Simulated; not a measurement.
# Pb2Ti2O6, PBE +U: a self-consistent calculation at fixed positions

Program: an electronic-structure code (development build), plane waves with its own PAW datasets. The cell matches entry 2107529 of the Crystallography Open Database, at 0.992 times its volume per atom.

## Input

Lengths are in Å, energies in eV and positions fractional. Keys for the starting density, mixing and convergence are left out.

```yaml
crystal:
  lattice:
    - [3.952903, 3.952903, 0.0]
    - [0.0, 3.952903, 3.952903]
    - [3.952903, 0.0, 3.952903]
  atoms:
    - { symbol: Pb, position: [0.0, 0.0, 0.0] }
    - { symbol: Pb, position: [0.5, 0.5, 0.5] }
    - { symbol: Ti, position: [0.25, 0.25, 0.25] }
    - { symbol: Ti, position: [0.75, 0.75, 0.75] }
    - { symbol: O, position: [0.0, 0.5, 0.0] }
    - { symbol: O, position: [0.5, 0.0, 0.5] }
    - { symbol: O, position: [0.0, 0.0, 0.5] }
    - { symbol: O, position: [0.5, 0.5, 0.0] }
    - { symbol: O, position: [0.0, 0.5, 0.5] }
    - { symbol: O, position: [0.5, 0.0, 0.0] }
kpoints:
  mp_grid: { grid: [4, 4, 4], shift: [0.0, 0.0, 0.0] }
magnetization:
  spin_polarized: true
  magnetic_field: -97.93
scf:
  occupations: { method: fermi_dirac }
hamiltonian:
  pseudopotentials: { kind: paw }
  xc: pbe
  hubbard:
    projectors: all-electron-ortho-atomic
    sites: [{ species: Ti, l: d, u: 5.82, j: 0.75 }]
basis:
  ecutwfc: 420
```

## Result

- Free energy: -32216.1774 eV per cell, -3221.6177 eV per atom (its zero depends on the PAW datasets)
- Energy extrapolated to zero smearing: -32216.1774 eV per cell
- Valence electrons: 88
- k-points at the start of the run: 8
- Spin: collinear, with every site's spin moment under 0.01 μB

Electrons near each atom are the smooth valence density's integral over a sphere (radii in Å: Pb 1.40, Ti 1.40, O 0.95). The spheres may overlap, only waves up to 11 Å⁻¹ are summed, and the values aren't ionic charges.

| Atom | Electrons |
|---|---|
| Pb 1 | 11.79 |
| Pb 2 | 11.79 |
| Ti 3 | 11.72 |
| Ti 4 | 11.72 |
| O 5 | 5.72 |
| O 6 | 5.72 |
| O 7 | 5.72 |
| O 8 | 5.72 |
| O 9 | 5.72 |
| O 10 | 5.72 |

Long-wave Fourier components of the smooth valence density, as its integral over the cell times exp(-iG·r), in electrons:

| h k l | d, Å | Re | Im |
|---|---|---|---|
| 0 1 1 | 3.953 | -8.55 | 0.00 |
| 1 0 1 | 3.953 | -8.55 | 0.00 |
| 1 1 0 | 3.953 | -8.55 | 0.00 |
| 0 1 -1 | 2.795 | 18.5 | 0.00 |
| 1 0 -1 | 2.795 | 18.5 | 0.00 |
| 1 1 2 | 2.795 | 18.5 | 0.00 |
| 1 2 1 | 2.795 | 18.5 | 0.00 |
| 1 -1 0 | 2.795 | 18.5 | 0.00 |
| 2 1 1 | 2.795 | 18.5 | 0.00 |
| 0 0 2 | 2.282 | 21.2 | 0.00 |
| 0 2 0 | 2.282 | 21.2 | 0.00 |
| 2 0 0 | 2.282 | 21.2 | 0.00 |
| 2 2 2 | 2.282 | 21.2 | 0.00 |
| 0 2 2 | 1.976 | 35.7 | 0.00 |

This state isn't known to be the ground state.
